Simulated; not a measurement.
# AuIn2Li, PBE: a self-consistent calculation at fixed positions

Program: an electronic-structure code (development build), plane waves with its own PAW datasets. The system is an isolated atom, molecule or cluster in a periodic box.

## Input

Lengths are in Å, energies in eV and positions fractional. Keys for the starting density, mixing and convergence are left out.

```yaml
crystal:
  lattice:
    - [14.10639, 0.0, 0.0]
    - [0.0, 12.557102, 0.0]
    - [0.0, 0.0, 12.850437]
  atoms:
    - { symbol: Au, position: [0.543816788, 0.518134149, 0.576658263] }
    - { symbol: In, position: [0.583922933, 0.601204253, 0.389692482] }
    - { symbol: In, position: [0.354996493, 0.52184033, 0.610307518] }
    - { symbol: Li, position: [0.645003507, 0.398795747, 0.399324963] }
kpoints:
  mp_grid: { grid: [1, 1, 1], shift: [0.0, 0.0, 0.0] }
magnetization:
  spin_polarized: false
scf:
  occupations: { method: fermi_dirac }
  lower_state_search: "off"
hamiltonian:
  pseudopotentials: { kind: paw }
  xc: pbe
basis:
  ecutwfc: 420
```

## Result

- Free energy: -24545.9786 eV per cell, -6136.4947 eV per atom (its zero depends on the PAW datasets)
- Energy extrapolated to zero smearing: -24545.8888 eV per cell
- Valence electrons: 48
- k-points at the start of the run: 1
- Spin: not polarised

Electrons near each atom are the smooth valence density's integral over a sphere (radii in Å: Au 1.40, In 1.40, Li 1.40). The spheres may overlap, only waves up to 11 Å⁻¹ are summed, and the values aren't ionic charges.

| Atom | Electrons |
|---|---|
| Au 1 | 17.78 |
| In 2 | 11.36 |
| In 3 | 11.29 |
| Li 4 | 2.37 |

Long-wave Fourier components of the smooth valence density, as its integral over the cell times exp(-iG·r), in electrons:

| h k l | d, Å | Re | Im |
|---|---|---|---|
| 1 0 0 | 14.106 | -38.3 | 3.75 |
| 0 0 1 | 12.850 | -37.9 | 6.97 |
| 0 1 0 | 12.557 | -43.0 | 9.70 |
| 1 0 1 | 9.500 | 39.5 | -8.55 |
| 1 0 -1 | 9.500 | 21.8 | 1.72 |
| 1 1 0 | 9.379 | 32.7 | -10.5 |
| 1 -1 0 | 9.379 | 36.1 | 6.19 |
| 0 1 1 | 8.981 | 35.9 | -15.8 |
| 0 1 -1 | 8.981 | 32.5 | 1.04 |
| 1 1 1 | 7.576 | -35.8 | 17.0 |
| 1 1 -1 | 7.576 | -16.9 | 0.10 |
| 1 -1 1 | 7.576 | -34.7 | 0.02 |
| 1 -1 -1 | 7.576 | -23.2 | -8.39 |
| 2 0 0 | 7.053 | 17.2 | -10.6 |

This state isn't known to be the ground state.
